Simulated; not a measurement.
# Fe2K2S4, r2SCAN +U: a self-consistent calculation at fixed positions

Program: an electronic-structure code (development build), plane waves with its own PAW datasets. The cell matches entry 1008695 of the Crystallography Open Database, at 0.993 times its volume per atom.

## Input

Lengths are in Å, energies in eV and positions fractional. Keys for the starting density, mixing and convergence are left out.

```yaml
crystal:
  lattice:
    - [3.53242607, 5.65078437, 0.0]
    - [3.53242607, -5.65078437, 0.0]
    - [2.12331627, 0.0, -4.95406545]
  atoms:
    - { symbol: Fe, position: [0.002, 0.998, 0.75] }
    - { symbol: Fe, position: [0.998, 0.002, 0.25] }
    - { symbol: K, position: [0.359, 0.641, 0.75] }
    - { symbol: K, position: [0.641, 0.359, 0.25] }
    - { symbol: S, position: [0.295, 0.077, 0.877] }
    - { symbol: S, position: [0.923, 0.705, 0.623] }
    - { symbol: S, position: [0.705, 0.923, 0.123] }
    - { symbol: S, position: [0.077, 0.295, 0.377] }
kpoints:
  mp_grid: { grid: [3, 3, 4], shift: [0.5, 0.5, 0.0] }
magnetization:
  spin_polarized: true
scf:
  occupations: { method: fermi_dirac }
hamiltonian:
  pseudopotentials: { kind: paw }
  xc: r2scan
  hubbard:
    projectors: all-electron-ortho-atomic
    sites: [{ species: Fe, l: d, u: 2.99, j: 0.41 }]
basis:
  ecutwfc: 500
```

## Result

- Free energy: -15684.9747 eV per cell, -1960.6218 eV per atom (its zero depends on the PAW datasets)
- Energy extrapolated to zero smearing: -15684.9746 eV per cell
- Valence electrons: 74
- k-points at the start of the run: 19 (the crystal's symmetry wasn't imposed)
- Spin: collinear
- Total spin moment of the cell: about 0.0 μB

Electrons near each atom are the smooth valence density's integral over a sphere (radii in Å: Fe 1.40, K 1.40, S 1.32). The spheres may overlap, only waves up to 11 Å⁻¹ are summed, and the values aren't ionic charges. The spin moments are the program's own, from other spheres that don't overlap.

| Atom | Electrons | Spin moment, μB |
|---|---|---|
| Fe 1 | 16.06 | 3.32 |
| Fe 2 | 16.06 | -3.32 |
| K 3 | 7.82 | 0.00 |
| K 4 | 7.82 | 0.00 |
| S 5 | 5.52 | 0.04 |
| S 6 | 5.52 | 0.04 |
| S 7 | 5.52 | -0.04 |
| S 8 | 5.52 | -0.04 |

Long-wave Fourier components of the smooth valence density, as its integral over the cell times exp(-iG·r), in electrons:

| h k l | d, Å | Re | Im |
|---|---|---|---|
| 1 -1 0 | 5.651 | 29.4 | 0.00 |
| 0 1 0 | 5.630 | 25.0 | 0.00 |
| 1 0 0 | 5.630 | 25.0 | 0.00 |
| 0 1 1 | 4.574 | -6.41 | 0.00 |
| 1 0 1 | 4.574 | 6.41 | 0.00 |
| 1 -1 1 | 3.725 | -1.09 | 0.00 |
| 1 -1 -1 | 3.725 | 1.09 | 0.00 |
| 1 -2 0 | 3.259 | 30.8 | 0.00 |
| 2 -1 0 | 3.259 | 30.8 | 0.00 |
| 1 1 0 | 3.247 | 26.0 | 0.00 |
| 0 1 -1 | 3.214 | 15.6 | 0.00 |
| 1 0 -1 | 3.214 | -15.6 | 0.00 |
| 1 -2 -1 | 3.009 | -2.00 | 0.00 |
| 2 -1 1 | 3.009 | 2.00 | 0.00 |

This state isn't known to be the ground state.
